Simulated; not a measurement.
# CoB3P4, a composed functional: a self-consistent calculation at fixed positions

Program: an electronic-structure code (development build), plane waves with its own PAW datasets. The cell is a known structure type with other elements put in, then strained and with its atoms displaced. It was generated, and needn't be a real material.

## Input

Lengths are in Å, energies in eV and positions fractional. Keys for the starting density, mixing and convergence are left out.

```yaml
crystal:
  lattice:
    - [0.019344, 4.81936, -0.013644]
    - [4.619595, 0.019344, -0.014822]
    - [2.334336, 2.433036, -4.689361]
  atoms:
    - { symbol: Co, position: [0.024251, 0.102561, 0.946328] }
    - { symbol: B, position: [0.507943, 0.447364, 0.009019] }
    - { symbol: P, position: [0.648311, 0.147908, 0.218868] }
    - { symbol: P, position: [0.913961, 0.866092, 0.765268] }
    - { symbol: P, position: [0.08399, 0.616463, 0.223781] }
    - { symbol: P, position: [0.378207, 0.404735, 0.76177] }
    - { symbol: B, position: [0.239012, 0.800448, 0.456125] }
    - { symbol: B, position: [0.809751, 0.265465, 0.48276] }
kpoints:
  mp_grid: { grid: [4, 4, 4], shift: [0.0, 0.0, 0.0] }
magnetization:
  spin_polarized: false
scf:
  occupations: { method: fermi_dirac }
  lower_state_search: "off"
hamiltonian:
  pseudopotentials: { kind: paw }
  xc: { exchange: { rpw86: 0.24, slater: 0.76 }, correlation: pbesol }
basis:
  ecutwfc: 420
```

## Result

- Free energy: -8420.3656 eV per cell, -1052.5457 eV per atom (its zero depends on the PAW datasets)
- Energy extrapolated to zero smearing: -8420.3183 eV per cell
- Valence electrons: 46
- k-points at the start of the run: 36
- Spin: not polarised

Electrons near each atom are the smooth valence density's integral over a sphere (radii in Å: Co 1.39, B 1.15, P 1.39). The spheres may overlap, only waves up to 11 Å⁻¹ are summed, and the values aren't ionic charges.

| Atom | Electrons |
|---|---|
| Co 1 | 18.27 |
| B 2 | 3.17 |
| P 3 | 5.55 |
| P 4 | 5.08 |
| P 5 | 4.95 |
| P 6 | 5.69 |
| B 7 | 2.75 |
| B 8 | 2.97 |

Long-wave Fourier components of the smooth valence density, as its integral over the cell times exp(-iG·r), in electrons:

| h k l | d, Å | Re | Im |
|---|---|---|---|
| 0 0 1 | 4.675 | 13.7 | 4.09 |
| 1 0 1 | 4.294 | 12.6 | 2.66 |
| 1 0 0 | 4.274 | 14.4 | -1.87 |
| 0 1 1 | 4.152 | 10.9 | -4.97 |
| 0 1 0 | 4.131 | 9.24 | -9.33 |
| 1 1 1 | 3.349 | 10.4 | -3.08 |
| 1 -1 0 | 3.321 | 10.2 | 4.83 |
| 1 1 2 | 2.733 | 15.3 | -6.35 |
| 1 1 0 | 2.711 | 12.0 | -3.81 |
| 1 -1 -1 | 2.708 | 14.9 | -4.13 |
| 1 -1 1 | 2.707 | 10.8 | 14.0 |
| 1 0 2 | 2.624 | 9.68 | 6.15 |
| 1 0 -1 | 2.610 | 8.24 | -5.16 |
| 0 1 2 | 2.591 | 10.7 | -0.12 |

This state isn't known to be the ground state.
